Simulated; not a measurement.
# OLuIn3, revPBE0: a self-consistent calculation at fixed positions

Program: an electronic-structure code (development build), plane waves with its own PAW datasets. The cell is a known structure type with other elements put in, at an estimated volume. It was generated, and needn't be a real material.

## Input

Lengths are in Å, energies in eV and positions fractional. Keys for the starting density, mixing and convergence are left out.

```yaml
crystal:
  lattice:
    - [4.761211, 0.0, 0.0]
    - [0.0, 4.761211, 0.0]
    - [0.0, 0.0, 4.761211]
  atoms:
    - { symbol: O, position: [0.5, 0.5, 0.5] }
    - { symbol: Lu, position: [0.0, 0.0, 0.0] }
    - { symbol: In, position: [0.0, 0.5, 0.5] }
    - { symbol: In, position: [0.5, 0.0, 0.5] }
    - { symbol: In, position: [0.5, 0.5, 0.0] }
kpoints:
  mp_grid: { grid: [2, 2, 2], shift: [0, 0, 0] }
magnetization:
  spin_polarized: false
scf:
  occupations: { method: gaussian, width: 0.0193 }
hamiltonian:
  pseudopotentials: { kind: paw }
  xc: revpbe0
basis:
  ecutwfc: 420
```

## Result

The hybrid ran on the mesh above. Its free energy and density were then corrected to a 4×4×4 mesh, by adding the change that a revPBE run showed between the two meshes.

- Free energy: -32120.1426 eV per cell, -6424.0285 eV per atom (its zero depends on the PAW datasets)
- Valence electrons: 70
- k-points at the start of the run: 4
- Spin: not polarised

Electrons near each atom are the smooth valence density's integral over a sphere (radii in Å: O 0.95, Lu 1.40, In 1.40). The spheres may overlap, only waves up to 11 Å⁻¹ are summed, and the values aren't ionic charges.

| Atom | Electrons |
|---|---|
| O 1 | 5.67 |
| Lu 2 | 22.72 |
| In 3 | 11.40 |
| In 4 | 11.40 |
| In 5 | 11.40 |

Long-wave Fourier components of the smooth valence density, as its integral over the cell times exp(-iG·r), in electrons:

| h k l | d, Å | Re | Im |
|---|---|---|---|
| 0 0 1 | 4.761 | 5.33 | 0.00 |
| 0 1 0 | 4.761 | 5.33 | 0.00 |
| 1 0 0 | 4.761 | 5.33 | 0.00 |
| 0 1 1 | 3.367 | 14.7 | 0.00 |
| 0 1 -1 | 3.367 | 14.7 | 0.00 |
| 1 0 1 | 3.367 | 14.7 | 0.00 |
| 1 0 -1 | 3.367 | 14.7 | 0.00 |
| 1 1 0 | 3.367 | 14.7 | 0.00 |
| 1 -1 0 | 3.367 | 14.7 | 0.00 |
| 1 1 1 | 2.749 | 32.7 | 0.00 |
| 1 1 -1 | 2.749 | 32.7 | 0.00 |
| 1 -1 1 | 2.749 | 32.7 | 0.00 |
| 1 -1 -1 | 2.749 | 32.7 | 0.00 |
| 0 0 2 | 2.381 | 36.5 | 0.00 |

This state isn't known to be the ground state.
